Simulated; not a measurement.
# Ag10Pr2, PBE +U: a self-consistent calculation at fixed positions

Program: an electronic-structure code (development build), plane waves with its own PAW datasets. The cell is a known structure type with other elements put in, at an estimated volume. It was generated, and needn't be a real material.

## Input

Lengths are in Å, energies in eV and positions fractional. Keys for the starting density, mixing and convergence are left out.

```yaml
crystal:
  lattice:
    - [2.82391534, 4.89116775, 0.0]
    - [-2.82391534, 4.89116775, 4.644523]
    - [5.64783068, 0.0, 4.644523]
  atoms:
    - { symbol: Ag, position: [0.0, 0.0, 0.5] }
    - { symbol: Ag, position: [0.5, 0.5, 0.0] }
    - { symbol: Ag, position: [0.25, 0.25, 0.25] }
    - { symbol: Ag, position: [0.75, 0.75, 0.75] }
    - { symbol: Ag, position: [0.0, 0.5, 0.0] }
    - { symbol: Ag, position: [0.5, 0.0, 0.5] }
    - { symbol: Ag, position: [0.0, 0.6667, 0.3333] }
    - { symbol: Ag, position: [0.5, 0.1667, 0.8333] }
    - { symbol: Ag, position: [0.49995, 0.83335, 0.16665] }
    - { symbol: Ag, position: [0.99995, 0.33335, 0.66665] }
    - { symbol: Pr, position: [0.0, 0.0, 0.0], spin: 2.0 }
    - { symbol: Pr, position: [0.5, 0.5, 0.5], spin: 2.0 }
kpoints:
  mp_grid: { grid: [4, 3, 3], shift: [0.5, 0.5, 0.5] }
magnetization:
  spin_polarized: true
scf:
  occupations: { method: fermi_dirac }
hamiltonian:
  pseudopotentials: { kind: paw }
  xc: pbe
  hubbard:
    projectors: all-electron-ortho-atomic
    sites: [{ species: Pr, l: f, u_eff: 6.61 }]
basis:
  ecutwfc: 420
```

## Result

- Free energy: -89775.1309 eV per cell, -7481.2609 eV per atom (its zero depends on the PAW datasets)
- Energy extrapolated to zero smearing: -89775.0207 eV per cell
- Valence electrons: 216
- k-points at the start of the run: 18
- Spin: collinear

Electrons near each atom are the smooth valence density's integral over a sphere (radii in Å: Ag 1.40, Pr 1.40). The spheres may overlap, only waves up to 11 Å⁻¹ are summed, and the values aren't ionic charges. The spin moments are the program's own, from other spheres that don't overlap.

| Atom | Electrons | Spin moment, μB |
|---|---|---|
| Ag 1 | 18.12 | 0.01 |
| Ag 2 | 18.12 | 0.01 |
| Ag 3 | 18.11 | 0.01 |
| Ag 4 | 18.11 | 0.01 |
| Ag 5 | 18.12 | 0.01 |
| Ag 6 | 18.12 | 0.01 |
| Ag 7 | 18.12 | 0.00 |
| Ag 8 | 18.12 | 0.00 |
| Ag 9 | 18.12 | 0.00 |
| Ag 10 | 18.12 | 0.00 |
| Pr 11 | 10.21 | 2.07 |
| Pr 12 | 10.21 | 2.07 |

Long-wave Fourier components of the smooth valence density, as its integral over the cell times exp(-iG·r), in electrons:

| h k l | d, Å | Re | Im |
|---|---|---|---|
| 1 1 0 | 4.891 | -46.6 | 0.00 |
| 0 1 -1 | 4.891 | -46.6 | 0.01 |
| 1 0 1 | 4.891 | -46.6 | -0.01 |
| 0 1 1 | 4.644 | -14.4 | 0.00 |
| 1 2 1 | 3.368 | 12.8 | 0.00 |
| 1 0 -1 | 3.368 | 12.8 | 0.00 |
| 1 1 2 | 3.368 | 12.8 | -0.01 |
| 0 0 2 | 3.368 | 12.8 | -0.01 |
| 0 2 0 | 3.368 | 12.8 | 0.01 |
| 1 -1 0 | 3.368 | 12.8 | -0.01 |
| 1 2 -1 | 2.824 | 34.0 | -0.02 |
| 2 1 1 | 2.824 | 34.0 | 0.02 |
| 1 -1 2 | 2.824 | 34.0 | 0.03 |
| 2 2 0 | 2.446 | 50.2 | 0.00 |

This state isn't known to be the ground state. An open f shell has many self-consistent states, and a run often ends in a higher one.
